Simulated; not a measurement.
# Ta2O6Ag2, a composed functional: a self-consistent calculation at fixed positions

Program: an electronic-structure code (development build), plane waves with its own PAW datasets. The cell is disordered. It was generated, and needn't be a real material.

## Input

Lengths are in Å, energies in eV and positions fractional. Keys for the starting density, mixing and convergence are left out.

```yaml
crystal:
  lattice:
    - [5.515397, 0.877901, 0.602626]
    - [-0.476397, 4.182568, 0.370719]
    - [0.369052, 0.015548, 5.700395]
  atoms:
    - { symbol: Ta, position: [0.090386, 0.223656, 0.595699] }
    - { symbol: Ta, position: [0.517546, 0.521088, 0.231893] }
    - { symbol: O, position: [0.776286, 0.063107, 0.932579] }
    - { symbol: O, position: [0.809024, 0.976782, 0.23445] }
    - { symbol: O, position: [0.226436, 0.838796, 0.894637] }
    - { symbol: O, position: [0.452262, 0.049078, 0.989835] }
    - { symbol: O, position: [0.015299, 0.757298, 0.394114] }
    - { symbol: O, position: [0.554486, 0.396425, 0.814366] }
    - { symbol: Ag, position: [0.046296, 0.398934, 0.092544] }
    - { symbol: Ag, position: [0.622331, 0.889013, 0.621923] }
kpoints:
  mp_grid: { grid: [3, 4, 3], shift: [0.0, 0.5, 0.0] }
magnetization:
  spin_polarized: false
scf:
  occupations: { method: fermi_dirac }
  lower_state_search: "off"
hamiltonian:
  pseudopotentials: { kind: paw }
  xc: { exchange: r2scan, correlation: pbe }
basis:
  ecutwfc: 500
```

## Result

- Free energy: -38478.3165 eV per cell, -3847.8316 eV per atom (its zero depends on the PAW datasets)
- Energy extrapolated to zero smearing: -38478.2029 eV per cell
- Valence electrons: 100
- k-points at the start of the run: 18
- Spin: not polarised

Electrons near each atom are the smooth valence density's integral over a sphere (radii in Å: Ta 1.40, O 0.95, Ag 1.40). The spheres may overlap, only waves up to 11 Å⁻¹ are summed, and the values aren't ionic charges.

| Atom | Electrons |
|---|---|
| Ta 1 | 10.56 |
| Ta 2 | 10.55 |
| O 3 | 5.50 |
| O 4 | 5.49 |
| O 5 | 5.48 |
| O 6 | 5.47 |
| O 7 | 5.50 |
| O 8 | 5.49 |
| Ag 9 | 18.06 |
| Ag 10 | 18.08 |

Long-wave Fourier components of the smooth valence density, as its integral over the cell times exp(-iG·r), in electrons:

| h k l | d, Å | Re | Im |
|---|---|---|---|
| 0 0 1 | 5.612 | 7.77 | 0.22 |
| 1 0 0 | 5.530 | 1.16 | 7.05 |
| 1 0 1 | 4.317 | 1.72 | -18.5 |
| 0 1 0 | 4.208 | 5.65 | -3.03 |
| 1 0 -1 | 3.646 | 6.19 | 5.44 |
| 0 1 1 | 3.495 | -10.6 | 5.20 |
| 1 1 0 | 3.415 | -14.0 | 0.78 |
| 1 -1 0 | 3.286 | -1.19 | 23.8 |
| 0 1 -1 | 3.252 | -7.99 | -27.4 |
| 1 1 1 | 3.157 | 8.77 | -4.28 |
| 1 -1 1 | 2.888 | -14.5 | -5.85 |
| 0 0 2 | 2.806 | 3.51 | -15.7 |
| 1 -1 -1 | 2.787 | -12.2 | 0.11 |
| 2 0 0 | 2.765 | 18.1 | -23.0 |

This state isn't known to be the ground state.
